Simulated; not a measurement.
# In2Ce4P4, a composed functional: a self-consistent calculation at fixed positions

Program: an electronic-structure code (development build), plane waves with its own PAW datasets. The cell is a slab in vacuum. It was generated, and needn't be a real material.

## Input

Lengths are in Å, energies in eV and positions fractional. Keys for the starting density, mixing and convergence are left out.

```yaml
crystal:
  lattice:
    - [7.43484, 0.0, 0.0]
    - [0.044467, 7.508751, 0.0]
    - [0.0, 0.0, 19.51311169]
  atoms:
    - { symbol: In, position: [0.013483, 0.995014, 0.56215972] }
    - { symbol: In, position: [0.542846, 0.504876, 0.55469345] }
    - { symbol: Ce, position: [0.206467, 0.665905, 0.45410564] }
    - { symbol: Ce, position: [0.314992, 0.171458, 0.43560454] }
    - { symbol: Ce, position: [0.83506, 0.299894, 0.44828237] }
    - { symbol: Ce, position: [0.7198, 0.833727, 0.44422185] }
    - { symbol: P, position: [0.411907, 0.862992, 0.56222347] }
    - { symbol: P, position: [0.14719, 0.365268, 0.54018826] }
    - { symbol: P, position: [0.624636, 0.08579, 0.55710668] }
    - { symbol: P, position: [0.91907, 0.638557, 0.56439546] }
kpoints:
  mp_grid: { grid: [3, 3, 1], shift: [0.0, 0.5, 0.0] }
magnetization:
  spin_polarized: false
scf:
  occupations: { method: fermi_dirac, width: 0.0246 }
  lower_state_search: "off"
hamiltonian:
  pseudopotentials: { kind: paw }
  xc: { exchange: { rpbe: 0.13, b88: 0.87 }, correlation: lyp }
efield:
  axis: 3
  dipole_correction: true
basis:
  ecutwfc: 420
```

## Result

- Free energy: -40633.6720 eV per cell, -4063.3672 eV per atom (its zero depends on the PAW datasets)
- Energy extrapolated to zero smearing: -40633.6250 eV per cell
- Valence electrons: 94
- k-points at the start of the run: 5
- Spin: not polarised

Electrons near each atom are the smooth valence density's integral over a sphere (radii in Å: In 1.40, Ce 1.40, P 1.39). The spheres may overlap, only waves up to 11 Å⁻¹ are summed, and the values aren't ionic charges.

| Atom | Electrons |
|---|---|
| In 1 | 11.38 |
| In 2 | 11.36 |
| Ce 3 | 9.33 |
| Ce 4 | 9.30 |
| Ce 5 | 9.30 |
| Ce 6 | 9.31 |
| P 7 | 4.35 |
| P 8 | 4.41 |
| P 9 | 4.36 |
| P 10 | 4.23 |

Long-wave Fourier components of the smooth valence density, as its integral over the cell times exp(-iG·r), in electrons:

| h k l | d, Å | Re | Im |
|---|---|---|---|
| 0 0 1 | 19.513 | -86.1 | 0.39 |
| 0 0 2 | 9.757 | 65.2 | -1.07 |
| 0 1 0 | 7.509 | 2.49 | 0.81 |
| 1 0 0 | 7.435 | 2.05 | 1.17 |
| 0 1 1 | 7.008 | -4.06 | -0.89 |
| 0 1 -1 | 7.008 | 0.45 | -0.70 |
| 1 0 1 | 6.947 | -2.95 | -0.96 |
| 1 0 -1 | 6.947 | -0.86 | -1.16 |
| 0 0 3 | 6.504 | -37.9 | 1.79 |
| 0 1 2 | 5.950 | 3.70 | 0.93 |
| 0 1 -2 | 5.950 | -3.63 | 0.55 |
| 1 0 2 | 5.913 | 3.26 | 0.73 |
| 1 0 -2 | 5.913 | -0.23 | 0.76 |
| 1 1 0 | 5.299 | 7.17 | -0.29 |

This state isn't known to be the ground state.
